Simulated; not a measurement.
# Ni3Gd, HSE06: a self-consistent calculation at fixed positions

Program: an electronic-structure code (development build), plane waves with its own PAW datasets. The cell is a known structure type with other elements put in, at an estimated volume. It was generated, and needn't be a real material.

## Input

Lengths are in Å, energies in eV and positions fractional. Keys for the starting density, mixing and convergence are left out.

```yaml
crystal:
  lattice:
    - [3.979037, 0.0, 0.0]
    - [0.0, 3.979037, 0.0]
    - [0.0, 0.0, 3.979037]
  atoms:
    - { symbol: Ni, position: [0.0, 0.5, 0.5] }
    - { symbol: Ni, position: [0.5, 0.0, 0.5] }
    - { symbol: Ni, position: [0.5, 0.5, 0.0] }
    - { symbol: Gd, position: [0.0, 0.0, 0.0] }
kpoints:
  mp_grid: { grid: [3, 3, 3], shift: [0, 0, 0] }
magnetization:
  spin_polarized: false
scf:
  occupations: { method: fermi_dirac }
hamiltonian:
  pseudopotentials: { kind: paw }
  xc: hse06
basis:
  ecutwfc: 420
```

## Result

The hybrid ran on the mesh above. Its free energy and density were then corrected to a 5×5×5 mesh, by adding the change that a PBE run showed between the two meshes.

- Free energy: -26837.7117 eV per cell, -6709.4279 eV per atom (its zero depends on the PAW datasets)
- Valence electrons: 72
- Spin: not polarised

Electrons near each atom are the smooth valence density's integral over a sphere (radii in Å: Ni 1.38, Gd 1.40). The spheres may overlap, only waves up to 11 Å⁻¹ are summed, and the values aren't ionic charges.

| Atom | Electrons |
|---|---|
| Ni 1 | 17.46 |
| Ni 2 | 17.46 |
| Ni 3 | 17.46 |
| Gd 4 | 15.98 |

Long-wave Fourier components of the smooth valence density, as its integral over the cell times exp(-iG·r), in electrons:

| h k l | d, Å | Re | Im |
|---|---|---|---|
| 0 0 1 | 3.979 | -2.45 | 0.00 |
| 0 1 0 | 3.979 | -2.45 | 0.00 |
| 1 0 0 | 3.979 | -2.45 | 0.00 |
| 0 1 1 | 2.814 | -3.31 | 0.00 |
| 0 1 -1 | 2.814 | -3.29 | 0.00 |
| 1 0 1 | 2.814 | -3.31 | 0.00 |
| 1 0 -1 | 2.814 | -3.29 | 0.00 |
| 1 1 0 | 2.814 | -3.29 | 0.00 |
| 1 -1 0 | 2.814 | -3.31 | 0.00 |
| 1 1 1 | 2.297 | 43.1 | 0.00 |
| 1 1 -1 | 2.297 | 43.1 | 0.00 |
| 1 -1 1 | 2.297 | 43.1 | 0.00 |
| 1 -1 -1 | 2.297 | 43.1 | 0.00 |
| 0 0 2 | 1.990 | 38.0 | 0.00 |

This state isn't known to be the ground state.
